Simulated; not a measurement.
# H2Y2CFe6O6, PBE: a self-consistent calculation at fixed positions

Program: an electronic-structure code (development build), plane waves with its own PAW datasets. The cell is a stack of two films. It was generated, and needn't be a real material.

## Input

Lengths are in Å, energies in eV and positions fractional. Keys for the starting density, mixing and convergence are left out.

```yaml
crystal:
  lattice:
    - [5.591353, 0.03744, -0.015378]
    - [0.024752, 3.730252, -0.006916]
    - [-0.022713, -0.015452, 8.447142]
  atoms:
    - { symbol: H, position: [0.485954, 0.987501, 0.186971] }
    - { symbol: H, position: [0.26851, 0.479804, 0.066201] }
    - { symbol: "Y", position: [0.093773, 0.968803, 0.197262] }
    - { symbol: "Y", position: [0.65605, 0.476379, 0.072995] }
    - { symbol: C, position: [0.872612, 0.490623, 0.313676] }
    - { symbol: Fe, position: [0.742622, 0.719911, 0.671723] }
    - { symbol: Fe, position: [0.228485, 0.732406, 0.88721] }
    - { symbol: Fe, position: [0.180311, 0.751279, 0.512994] }
    - { symbol: Fe, position: [0.560301, 0.241088, 0.854176] }
    - { symbol: Fe, position: [0.083105, 0.249249, 0.701264] }
    - { symbol: Fe, position: [0.521457, 0.233203, 0.506243] }
    - { symbol: O, position: [0.88665, 0.387046, 0.509537] }
    - { symbol: O, position: [0.896061, 0.072818, 0.507774] }
    - { symbol: O, position: [0.390815, 0.909251, 0.697209] }
    - { symbol: O, position: [0.395817, 0.567466, 0.682595] }
    - { symbol: O, position: [0.876777, 0.904284, 0.875687] }
    - { symbol: O, position: [0.88817, 0.558402, 0.869675] }
kpoints:
  mp_grid: { grid: [3, 5, 2], shift: [0.5, 0.5, 0.5] }
magnetization:
  spin_polarized: false
scf:
  occupations: { method: fermi_dirac }
  lower_state_search: "off"
hamiltonian:
  pseudopotentials: { kind: paw }
  xc: pbe
basis:
  ecutwfc: 420
```

## Result

- Free energy: -38234.1530 eV per cell, -2249.0678 eV per atom (its zero depends on the PAW datasets)
- Energy extrapolated to zero smearing: -38233.7465 eV per cell
- Valence electrons: 160
- k-points at the start of the run: 15
- Spin: not polarised

Electrons near each atom are the smooth valence density's integral over a sphere (radii in Å: H 0.66, Y 1.40, C 1.06, Fe 1.40, O 0.95). The spheres may overlap, only waves up to 11 Å⁻¹ are summed, and the values aren't ionic charges.

| Atom | Electrons |
|---|---|
| H 1 | 0.64 |
| H 2 | 0.67 |
| Y 3 | 9.02 |
| Y 4 | 9.52 |
| C 5 | 3.61 |
| Fe 6 | 16.52 |
| Fe 7 | 16.28 |
| Fe 8 | 16.17 |
| Fe 9 | 16.39 |
| Fe 10 | 16.22 |
| Fe 11 | 15.66 |
| O 12 | 6.40 |
| O 13 | 6.38 |
| O 14 | 6.14 |
| O 15 | 6.14 |
| O 16 | 6.03 |
| O 17 | 6.12 |

Long-wave Fourier components of the smooth valence density, as its integral over the cell times exp(-iG·r), in electrons:

| h k l | d, Å | Re | Im |
|---|---|---|---|
| 0 0 1 | 8.447 | -17.2 | 52.8 |
| 1 0 0 | 5.591 | 3.66 | -1.67 |
| 1 0 -1 | 4.674 | -6.10 | 7.42 |
| 1 0 1 | 4.651 | -3.43 | -2.86 |
| 0 0 2 | 4.223 | 5.62 | -2.77 |
| 0 1 0 | 3.730 | -4.66 | 3.59 |
| 0 1 -1 | 3.417 | -0.69 | 9.36 |
| 0 1 1 | 3.408 | -7.91 | 1.67 |
| 1 0 -2 | 3.379 | -10.5 | 1.73 |
| 1 0 2 | 3.361 | -3.94 | -3.46 |
| 1 1 0 | 3.122 | 18.6 | 6.51 |
| 1 -1 0 | 3.084 | -11.0 | -24.6 |
| 1 1 -1 | 2.934 | 8.35 | 7.85 |
| 1 1 1 | 2.923 | 1.78 | -7.70 |

This state isn't known to be the ground state.
